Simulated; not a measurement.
# Au2Ho4, PBE: a self-consistent calculation at fixed positions

Program: an electronic-structure code (development build), plane waves with its own PAW datasets. The cell is a known structure type with other elements put in, then strained and with its atoms displaced. It was generated, and needn't be a real material.

## Input

Lengths are in Å, energies in eV and positions fractional. Keys for the starting density, mixing and convergence are left out.

```yaml
crystal:
  lattice:
    - [-0.065759, -0.202425, 5.949404]
    - [3.825356, -4.043667, 3.066485]
    - [3.956645, 4.109197, -3.154811]
  atoms:
    - { symbol: Au, position: [0.299361, 0.980455, 0.024911] }
    - { symbol: Au, position: [0.73457, 0.001755, 0.989076] }
    - { symbol: Ho, position: [0.635373, 0.52887, 0.811872] }
    - { symbol: Ho, position: [0.129343, 0.188854, 0.502514] }
    - { symbol: Ho, position: [0.300439, 0.533235, 0.148982] }
    - { symbol: Ho, position: [0.815708, 0.819256, 0.510601] }
kpoints:
  mp_grid: { grid: [4, 3, 3], shift: [0.0, 0.0, 0.0] }
magnetization:
  spin_polarized: false
scf:
  occupations: { method: fermi_dirac }
  lower_state_search: "off"
hamiltonian:
  pseudopotentials: { kind: paw }
  xc: pbe
basis:
  ecutwfc: 420
```

## Result

- Free energy: -71569.6706 eV per cell, -11928.2784 eV per atom (its zero depends on the PAW datasets)
- Energy extrapolated to zero smearing: -71568.2619 eV per cell
- Valence electrons: 122
- k-points at the start of the run: 19
- Spin: not polarised

Electrons near each atom are the smooth valence density's integral over a sphere (radii in Å: Au 1.40, Ho 1.40). The spheres may overlap, only waves up to 11 Å⁻¹ are summed, and the values aren't ionic charges.

| Atom | Electrons |
|---|---|
| Au 1 | 17.82 |
| Au 2 | 17.82 |
| Ho 3 | 18.89 |
| Ho 4 | 18.86 |
| Ho 5 | 18.88 |
| Ho 6 | 18.89 |

Long-wave Fourier components of the smooth valence density, as its integral over the cell times exp(-iG·r), in electrons:

| h k l | d, Å | Re | Im |
|---|---|---|---|
| 0 0 1 | 5.599 | 14.2 | 2.22 |
| 0 1 0 | 5.513 | 11.7 | 8.48 |
| 1 1 -1 | 4.917 | 1.23 | 5.72 |
| 1 0 -1 | 4.770 | -3.01 | -2.32 |
| 1 1 0 | 4.672 | -5.27 | -2.40 |
| 1 0 0 | 4.607 | -4.20 | 0.52 |
| 0 1 -1 | 3.968 | 1.03 | 7.64 |
| 0 1 1 | 3.890 | 0.08 | 2.31 |
| 1 1 -2 | 3.151 | -41.0 | 2.96 |
| 1 0 -2 | 3.092 | 41.9 | 2.33 |
| 1 2 -1 | 3.092 | 40.9 | 0.26 |
| 1 2 0 | 3.011 | -42.2 | -0.61 |
| 1 -1 -1 | 2.983 | -43.4 | -9.74 |
| 2 1 -1 | 2.969 | 29.7 | 14.4 |

This state isn't known to be the ground state.
